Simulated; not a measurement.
# SmO6C3H3, PBE +U: a self-consistent calculation at fixed positions

Program: an electronic-structure code (development build), plane waves with its own PAW datasets. The cell is a known structure type with other elements put in, at an estimated volume. It was generated, and needn't be a real material.

## Input

Lengths are in Å, energies in eV and positions fractional. Keys for the starting density, mixing and convergence are left out.

```yaml
crystal:
  lattice:
    - [0.0, 0.0, 4.053116]
    - [-5.281994, 3.049559, 1.351039]
    - [0.0, -6.099118, 1.351039]
  atoms:
    - { symbol: Sm, position: [0.7992, 0.0001, 0.0], spin: 5.0 }
    - { symbol: O, position: [0.21141, 0.99998, 0.25449] }
    - { symbol: O, position: [0.4659, 0.74551, 0.74549] }
    - { symbol: O, position: [0.21139, 0.25451, 2.0e-05] }
    - { symbol: O, position: [0.9155, 0.5978, 0.0] }
    - { symbol: O, position: [0.9155, 0.0, 0.5978] }
    - { symbol: O, position: [0.5133, 0.4022, 0.4022] }
    - { symbol: C, position: [0.18558, 0.45866, 0.0] }
    - { symbol: C, position: [0.18558, 0.0, 0.45866] }
    - { symbol: C, position: [0.64424, 0.54134, 0.54134] }
    - { symbol: H, position: [0.414154, 0.517253, 0.0] }
    - { symbol: H, position: [0.414154, 0.0, 0.517253] }
    - { symbol: H, position: [0.931407, 0.482747, 0.482747] }
kpoints:
  mp_grid: { grid: [5, 4, 4], shift: [0.0, 0.0, 0.0] }
magnetization:
  spin_polarized: true
scf:
  occupations: { method: fermi_dirac, width: 0.0455 }
hamiltonian:
  pseudopotentials: { kind: paw }
  xc: pbe
  hubbard:
    sites: [{ species: Sm, l: f, u_eff: 4.64 }]
    projectors: all-electron-ortho-atomic
basis:
  ecutwfc: 420
```

## Result

- Free energy: -12451.7311 eV per cell, -957.8255 eV per atom (its zero depends on the PAW datasets)
- Energy extrapolated to zero smearing: -12451.7311 eV per cell
- Valence electrons: 67
- k-points at the start of the run: 42
- Spin: collinear
- Total spin moment of the cell: about 5.0 μB

Electrons near each atom are the smooth valence density's integral over a sphere (radii in Å: Sm 1.40, O 0.95, C 1.06, H 0.66). The spheres may overlap, only waves up to 11 Å⁻¹ are summed, and the values aren't ionic charges. The spin moments are the program's own, from other spheres that don't overlap.

| Atom | Electrons | Spin moment, μB |
|---|---|---|
| Sm 1 | 13.42 | 4.92 |
| O 2 | 5.99 | -0.01 |
| O 3 | 5.99 | -0.01 |
| O 4 | 5.99 | -0.01 |
| O 5 | 5.99 | -0.01 |
| O 6 | 5.99 | -0.01 |
| O 7 | 5.99 | -0.01 |
| C 8 | 5.70 | 0.00 |
| C 9 | 5.70 | 0.00 |
| C 10 | 5.70 | 0.00 |
| H 11 | 0.92 | 0.00 |
| H 12 | 0.92 | 0.00 |
| H 13 | 0.92 | 0.00 |

Eigenvalues of the Hubbard occupation matrices (spin up; spin down):

- Sm 1 4f: 0.03 0.03 1.00 1.00 1.00 1.00 1.00; 0.00 0.00 0.01 0.01 0.01 0.01 0.01

Long-wave Fourier components of the smooth valence density, as its integral over the cell times exp(-iG·r), in electrons:

| h k l | d, Å | Re | Im |
|---|---|---|---|
| 0 1 0 | 5.282 | 10.4 | 0.00 |
| 0 0 1 | 5.282 | 10.4 | 0.00 |
| 0 1 -1 | 5.282 | 10.4 | -0.01 |
| 1 1 0 | 3.706 | 4.05 | 1.31 |
| 1 0 0 | 3.706 | 4.05 | 1.31 |
| 1 0 1 | 3.706 | 4.05 | 1.31 |
| 0 1 1 | 3.050 | -4.97 | -1.57 |
| 0 2 -1 | 3.050 | -4.99 | 1.56 |
| 0 1 -2 | 3.050 | -4.97 | -1.57 |
| 1 1 1 | 3.034 | -13.7 | 10.7 |
| 1 -1 1 | 3.034 | -13.7 | 10.7 |
| 1 1 -1 | 3.034 | -13.7 | 10.7 |
| 0 2 0 | 2.641 | 17.1 | 0.00 |
| 0 0 2 | 2.641 | 17.1 | 0.00 |

This state isn't known to be the ground state. An open f shell has many self-consistent states, and a run often ends in a higher one.
